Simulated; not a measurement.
# Ag2Y4Ga2S8, a composed functional: a self-consistent calculation at fixed positions

Program: an electronic-structure code (development build), plane waves with its own PAW datasets. The cell is a known structure type with other elements put in, then strained and with its atoms displaced. It was generated, and needn't be a real material.

## Input

Lengths are in Å, energies in eV and positions fractional. Keys for the starting density, mixing and convergence are left out.

```yaml
crystal:
  lattice:
    - [8.442968, -0.087994, -0.241998]
    - [-0.07502, 7.159914, 0.080837]
    - [-0.196268, 0.0769, 6.863954]
  atoms:
    - { symbol: Ag, position: [0.970311, 0.358108, 0.461658] }
    - { symbol: Ag, position: [0.504552, 0.64236, 0.015168] }
    - { symbol: "Y", position: [0.24267, 0.805574, 0.536246] }
    - { symbol: "Y", position: [0.233867, 0.184683, 0.981107] }
    - { symbol: "Y", position: [0.78255, 0.815994, 0.518003] }
    - { symbol: "Y", position: [0.760182, 0.170687, 0.056235] }
    - { symbol: Ga, position: [0.513915, 0.315057, 0.500544] }
    - { symbol: Ga, position: [0.987138, 0.647238, 0.987764] }
    - { symbol: S, position: [0.251619, 0.169475, 0.411327] }
    - { symbol: S, position: [0.178352, 0.834326, 0.900118] }
    - { symbol: S, position: [0.734107, 0.212922, 0.374171] }
    - { symbol: S, position: [0.772654, 0.825385, 0.912736] }
    - { symbol: S, position: [0.032147, 0.674453, 0.347552] }
    - { symbol: S, position: [0.483696, 0.337161, 0.86135] }
    - { symbol: S, position: [0.502514, 0.655229, 0.371306] }
    - { symbol: S, position: [0.971948, 0.342024, 0.940689] }
kpoints:
  mp_grid: { grid: [2, 3, 3], shift: [0.5, 0.5, 0.5] }
magnetization:
  spin_polarized: false
scf:
  occupations: { method: fermi_dirac }
  lower_state_search: "off"
hamiltonian:
  pseudopotentials: { kind: paw }
  xc:
    exchange: { pbe: { weight: 1.0, kappa: 0.957, mu: 0.1777 } }
    correlation: { pbe: { weight: 1.0, beta: 0.0874 } }
basis:
  ecutwfc: 420
```

## Result

- Free energy: -45052.4668 eV per cell, -2815.7792 eV per atom (its zero depends on the PAW datasets)
- Energy extrapolated to zero smearing: -45052.3663 eV per cell
- Valence electrons: 156
- k-points at the start of the run: 9
- Spin: not polarised

Electrons near each atom are the smooth valence density's integral over a sphere (radii in Å: Ag 1.40, Y 1.40, Ga 1.40, S 1.32). The spheres may overlap, only waves up to 11 Å⁻¹ are summed, and the values aren't ionic charges.

| Atom | Electrons |
|---|---|
| Ag 1 | 18.11 |
| Ag 2 | 18.01 |
| Y 3 | 9.03 |
| Y 4 | 8.95 |
| Y 5 | 8.79 |
| Y 6 | 9.30 |
| Ga 7 | 12.04 |
| Ga 8 | 12.45 |
| S 9 | 5.27 |
| S 10 | 5.49 |
| S 11 | 5.73 |
| S 12 | 5.41 |
| S 13 | 5.56 |
| S 14 | 5.42 |
| S 15 | 5.36 |
| S 16 | 5.64 |

Long-wave Fourier components of the smooth valence density, as its integral over the cell times exp(-iG·r), in electrons:

| h k l | d, Å | Re | Im |
|---|---|---|---|
| 1 0 0 | 8.431 | 6.08 | 5.53 |
| 0 1 0 | 7.157 | -20.9 | -1.22 |
| 0 0 1 | 6.854 | 2.28 | -6.74 |
| 1 -1 0 | 5.511 | -2.36 | -0.82 |
| 1 0 -1 | 5.473 | -11.7 | 1.02 |
| 1 1 0 | 5.404 | 4.38 | -5.45 |
| 1 0 1 | 5.176 | -0.26 | -2.26 |
| 0 1 1 | 5.005 | -7.19 | 21.8 |
| 0 1 -1 | 4.898 | 4.36 | 13.4 |
| 1 -1 -1 | 4.412 | 4.81 | -0.84 |
| 1 1 -1 | 4.286 | 8.30 | 0.21 |
| 2 0 0 | 4.216 | 23.7 | 3.94 |
| 1 1 1 | 4.203 | -2.53 | -3.71 |
| 1 -1 1 | 4.186 | 21.0 | 12.2 |

This state isn't known to be the ground state.
